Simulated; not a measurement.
# FeN2C2S2, PBEsol +U with spin-orbit coupling: a self-consistent calculation at fixed positions

Program: an electronic-structure code (development build), plane waves with its own PAW datasets. The cell is a known structure type with other elements put in, at an estimated volume. It was generated, and needn't be a real material.

## Input

Lengths are in Å, energies in eV and positions fractional. Keys for the starting density, mixing and convergence are left out.

```yaml
crystal:
  lattice:
    - [0.0, 3.868511, 0.0]
    - [5.399116, -1.934256, 0.0]
    - [1.639763, 0.0, -5.974311]
  atoms:
    - { symbol: Fe, position: [0.0, 0.0, 0.0], spin: 4, spin_axis: [0.0, 1.0, 0.0] }
    - { symbol: "N", position: [0.8555, 0.711, 0.8277] }
    - { symbol: "N", position: [0.1445, 0.289, 0.1723] }
    - { symbol: C, position: [0.7535, 0.507, 0.7722] }
    - { symbol: C, position: [0.2465, 0.493, 0.2278] }
    - { symbol: S, position: [0.6257, 0.2514, 0.7279] }
    - { symbol: S, position: [0.3743, 0.7486, 0.2721] }
kpoints:
  mp_grid: { grid: [5, 4, 3], shift: [0.0, 0.0, 0.5] }
magnetization:
  noncollinear: true
  spin_orbit: true
scf:
  occupations: { method: fermi_dirac }
hamiltonian:
  pseudopotentials: { kind: paw_fr }
  xc: pbesol
  hubbard:
    projectors: all-electron-ortho-atomic
    sites: [{ species: Fe, l: d, u: 3.36, j: 0.84 }]
basis:
  ecutwfc: 420
```

## Result

- Free energy: -7464.9533 eV per cell, -1066.4219 eV per atom (its zero depends on the PAW datasets)
- Energy extrapolated to zero smearing: -7464.9532 eV per cell
- Valence electrons: 46
- k-points at the start of the run: 31
- Spin: spinor wavefunctions
- Total spin moment of the cell: about (-3.4, 0.1, 2.0) μB

Electrons near each atom are the smooth valence density's integral over a sphere (radii in Å: Fe 1.40, N 1.02, C 1.06, S 1.32). The spheres may overlap, only waves up to 11 Å⁻¹ are summed, and the values aren't ionic charges. The spin moments are the program's own, under a smooth weight round each atom that overlaps its neighbours', so an atom can show some of a neighbour's spin and they needn't add up to the total.

| Atom | Electrons | Spin moment (x, y, z), μB |
|---|---|---|
| Fe 1 | 15.06 | -2.82, 0.04, 1.72 |
| N 2 | 5.17 | -0.13, 0.00, 0.08 |
| N 3 | 5.17 | -0.13, 0.00, 0.08 |
| C 4 | 4.89 | -0.05, 0.00, 0.03 |
| C 5 | 4.89 | -0.05, 0.00, 0.03 |
| S 6 | 5.99 | -0.06, 0.00, 0.04 |
| S 7 | 5.99 | -0.06, 0.00, 0.04 |

Eigenvalues of the Hubbard occupation matrices (spin and orbital together):

- Fe 1 3d: 0.05 0.06 0.08 0.20 0.98 0.98 0.99 0.99 0.99 0.99

Long-wave Fourier components of the smooth valence density, as its integral over the cell times exp(-iG·r), in electrons:

| h k l | d, Å | Re | Im |
|---|---|---|---|
| 0 0 1 | 5.974 | 18.2 | 0.00 |
| 0 1 0 | 5.207 | 5.21 | 0.00 |
| 0 1 1 | 4.570 | 12.3 | 0.00 |
| 1 0 0 | 3.626 | 12.5 | 0.00 |
| 1 -1 0 | 3.626 | 12.5 | 0.00 |
| 0 1 -1 | 3.494 | 10.8 | 0.00 |
| 1 0 1 | 3.235 | 0.54 | 0.00 |
| 1 -1 -1 | 3.235 | 0.54 | 0.00 |
| 0 0 2 | 2.987 | -1.60 | 0.00 |
| 1 0 -1 | 2.981 | 26.2 | 0.00 |
| 1 -1 1 | 2.981 | 26.2 | 0.00 |
| 0 1 2 | 2.950 | 9.68 | 0.00 |
| 0 2 1 | 2.658 | 11.8 | 0.00 |
| 0 2 0 | 2.603 | 4.76 | 0.00 |

This state isn't known to be the ground state.
